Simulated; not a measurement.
# Tl2Na2, PBE: a self-consistent calculation at fixed positions

Program: an electronic-structure code (development build), plane waves with its own PAW datasets. The cell is strained, with displaced atoms. It was generated, and needn't be a real material.

## Input

Lengths are in Å, energies in eV and positions fractional. Keys for the starting density, mixing and convergence are left out.

```yaml
crystal:
  lattice:
    - [-0.01496, 3.618981, 3.799088]
    - [3.691929, -0.009089, 3.793217]
    - [3.7591, 3.680281, -0.076261]
  atoms:
    - { symbol: Tl, position: [0.498418, 0.506052, 0.495669] }
    - { symbol: Tl, position: [0.735622, 0.758599, 0.728684] }
    - { symbol: Na, position: [0.005645, 0.986545, 0.00128] }
    - { symbol: Na, position: [0.265907, 0.228661, 0.262861] }
kpoints:
  mp_grid: { grid: [4, 4, 4], shift: [0.0, 0.0, 0.0] }
magnetization:
  spin_polarized: false
scf:
  occupations: { method: fermi_dirac }
  lower_state_search: "off"
hamiltonian:
  pseudopotentials: { kind: paw }
  xc: pbe
basis:
  ecutwfc: 420
```

## Result

- Free energy: -25861.3922 eV per cell, -6465.3480 eV per atom (its zero depends on the PAW datasets)
- Energy extrapolated to zero smearing: -25861.3592 eV per cell
- Valence electrons: 44
- k-points at the start of the run: 36
- Spin: not polarised

Electrons near each atom are the smooth valence density's integral over a sphere (radii in Å: Tl 1.40, Na 1.40). The spheres may overlap, only waves up to 11 Å⁻¹ are summed, and the values aren't ionic charges.

| Atom | Electrons |
|---|---|
| Tl 1 | 11.31 |
| Tl 2 | 11.31 |
| Na 3 | 8.28 |
| Na 4 | 8.28 |

Long-wave Fourier components of the smooth valence density, as its integral over the cell times exp(-iG·r), in electrons:

| h k l | d, Å | Re | Im |
|---|---|---|---|
| 0 0 1 | 4.395 | -3.83 | 1.57 |
| 1 0 0 | 4.299 | -3.48 | 1.52 |
| 0 1 0 | 4.292 | -0.38 | 2.92 |
| 1 1 1 | 4.279 | 0.06 | -1.43 |
| 1 1 0 | 3.833 | 0.00 | -0.45 |
| 0 1 1 | 3.732 | 0.01 | -0.59 |
| 1 0 1 | 3.653 | 0.31 | -0.56 |
| 1 0 -1 | 2.703 | 24.8 | -0.66 |
| 0 1 -1 | 2.670 | 24.3 | 0.42 |
| 1 2 1 | 2.646 | 24.2 | 1.79 |
| 1 1 2 | 2.629 | 23.9 | 1.31 |
| 2 1 1 | 2.620 | 23.9 | 0.67 |
| 1 -1 0 | 2.593 | 23.6 | -1.08 |
| 1 1 -1 | 2.325 | 2.14 | -0.37 |

This state isn't known to be the ground state.
